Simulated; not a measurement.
# LaS, r2SCANh: a self-consistent calculation at fixed positions

Program: an electronic-structure code (development build), plane waves with its own PAW datasets. The cell is a known structure type with other elements put in, at an estimated volume, with no exact symmetry. It was generated, and needn't be a real material.

## Input

Lengths are in Å, energies in eV and positions fractional. Keys for the starting density, mixing and convergence are left out.

```yaml
crystal:
  lattice:
    - [3.79281642, 0.08280631, -0.04100766]
    - [0.08280631, 3.78154539, -0.06468042]
    - [-0.04221008, -0.06657619, 3.9228726]
  atoms:
    - { symbol: La, position: [0.4772, 0.53648, 0.462754] }
    - { symbol: S, position: [0.980318, 0.958296, 0.044405] }
kpoints:
  mp_grid: { grid: [3, 3, 3], shift: [0, 0, 0] }
magnetization:
  spin_polarized: false
scf:
  occupations: { method: fermi_dirac }
hamiltonian:
  pseudopotentials: { kind: paw }
  xc: r2scanh
basis:
  ecutwfc: 500
```

## Result

The hybrid ran on the mesh above. Its free energy and density were then corrected to a 5×5×5 mesh, by adding the change that an r2SCAN run showed between the two meshes.

- Free energy: -7174.1308 eV per cell, -3587.0654 eV per atom (its zero depends on the PAW datasets)
- Valence electrons: 17
- k-points at the start of the run: 14
- Spin: not polarised

Electrons near each atom are the smooth valence density's integral over a sphere (radii in Å: La 1.40, S 1.32). The spheres may overlap, only waves up to 11 Å⁻¹ are summed, and the values aren't ionic charges.

| Atom | Electrons |
|---|---|
| La 1 | 8.14 |
| S 2 | 5.30 |

Long-wave Fourier components of the smooth valence density, as its integral over the cell times exp(-iG·r), in electrons:

| h k l | d, Å | Re | Im |
|---|---|---|---|
| 0 0 1 | 3.921 | -1.94 | -2.46 |
| 1 0 0 | 3.789 | -1.81 | -0.33 |
| 0 1 0 | 3.777 | -1.72 | 2.26 |
| 0 1 -1 | 2.767 | 4.95 | -0.34 |
| 1 0 -1 | 2.753 | 5.50 | 0.58 |
| 1 1 0 | 2.735 | 5.31 | 0.55 |
| 1 0 1 | 2.697 | 5.18 | 0.86 |
| 0 1 1 | 2.676 | 5.27 | -0.01 |
| 1 -1 0 | 2.619 | 4.73 | 0.80 |
| 1 1 -1 | 2.285 | -1.05 | 1.43 |
| 1 1 1 | 2.203 | -0.81 | -0.17 |
| 1 -1 1 | 2.187 | -0.60 | -1.47 |
| 1 -1 -1 | 2.169 | -0.80 | -0.11 |
| 0 0 2 | 1.960 | 1.77 | 0.25 |

This state isn't known to be the ground state.
